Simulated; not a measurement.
# Th3N4, r2SCAN: a self-consistent calculation at fixed positions

Program: an electronic-structure code (development build), plane waves with its own PAW datasets. The cell is a known structure type with other elements put in, at an estimated volume, with no exact symmetry. It was generated, and needn't be a real material.

## Input

Lengths are in Å, energies in eV and positions fractional. Keys for the starting density, mixing and convergence are left out.

```yaml
crystal:
  lattice:
    - [0.83790238, -1.78051354, -3.3545081]
    - [0.03276203, 2.02488905, -3.3897263]
    - [9.01693401, 1.85872083, 3.30850233]
  atoms:
    - { symbol: Th, position: [0.23962, 0.201884, 0.667588] }
    - { symbol: Th, position: [0.782577, 0.806717, 0.333496] }
    - { symbol: "N", position: [0.127933, 0.159284, 0.412598] }
    - { symbol: "N", position: [0.86084, 0.866441, 0.589354] }
    - { symbol: Th, position: [0.008113, 0.982209, 0.997495] }
    - { symbol: "N", position: [0.389929, 0.393359, 0.171775] }
    - { symbol: "N", position: [0.601589, 0.63143, 0.827653] }
kpoints:
  mp_grid: { grid: [5, 5, 2], shift: [0.0, 0.0, 0.0] }
magnetization:
  spin_polarized: false
scf:
  occupations: { method: fermi_dirac }
  lower_state_search: "off"
hamiltonian:
  pseudopotentials: { kind: paw }
  xc: r2scan
basis:
  ecutwfc: 500
```

## Result

- Free energy: -41283.6722 eV per cell, -5897.6675 eV per atom (its zero depends on the PAW datasets)
- Energy extrapolated to zero smearing: -41283.6365 eV per cell
- Valence electrons: 56
- k-points at the start of the run: 26
- Spin: not polarised

Electrons near each atom are the smooth valence density's integral over a sphere (radii in Å: Th 1.40, N 1.02). The spheres may overlap, only waves up to 11 Å⁻¹ are summed, and the values aren't ionic charges.

| Atom | Electrons |
|---|---|
| Th 1 | 8.66 |
| Th 2 | 8.64 |
| N 3 | 4.94 |
| N 4 | 4.95 |
| Th 5 | 8.38 |
| N 6 | 4.68 |
| N 7 | 4.70 |

Long-wave Fourier components of the smooth valence density, as its integral over the cell times exp(-iG·r), in electrons:

| h k l | d, Å | Re | Im |
|---|---|---|---|
| 0 0 1 | 9.564 | -3.82 | 0.26 |
| 0 0 2 | 4.782 | -1.14 | 0.21 |
| 0 1 0 | 3.381 | 6.92 | 0.50 |
| 1 1 -1 | 3.369 | 4.39 | 0.29 |
| 1 0 0 | 3.334 | 5.04 | -0.31 |
| 1 1 0 | 3.326 | -4.04 | 1.09 |
| 0 1 -1 | 3.305 | -3.42 | 0.56 |
| 1 0 -1 | 3.252 | -3.99 | 0.24 |
| 0 0 3 | 3.188 | 6.44 | 0.06 |
| 0 1 1 | 3.083 | -4.29 | 1.48 |
| 1 0 1 | 3.053 | -3.26 | -1.01 |
| 1 1 -2 | 3.047 | -2.89 | 0.10 |
| 1 1 1 | 2.954 | 13.9 | -0.55 |
| 0 1 -2 | 2.917 | 11.9 | -0.15 |

This state isn't known to be the ground state.
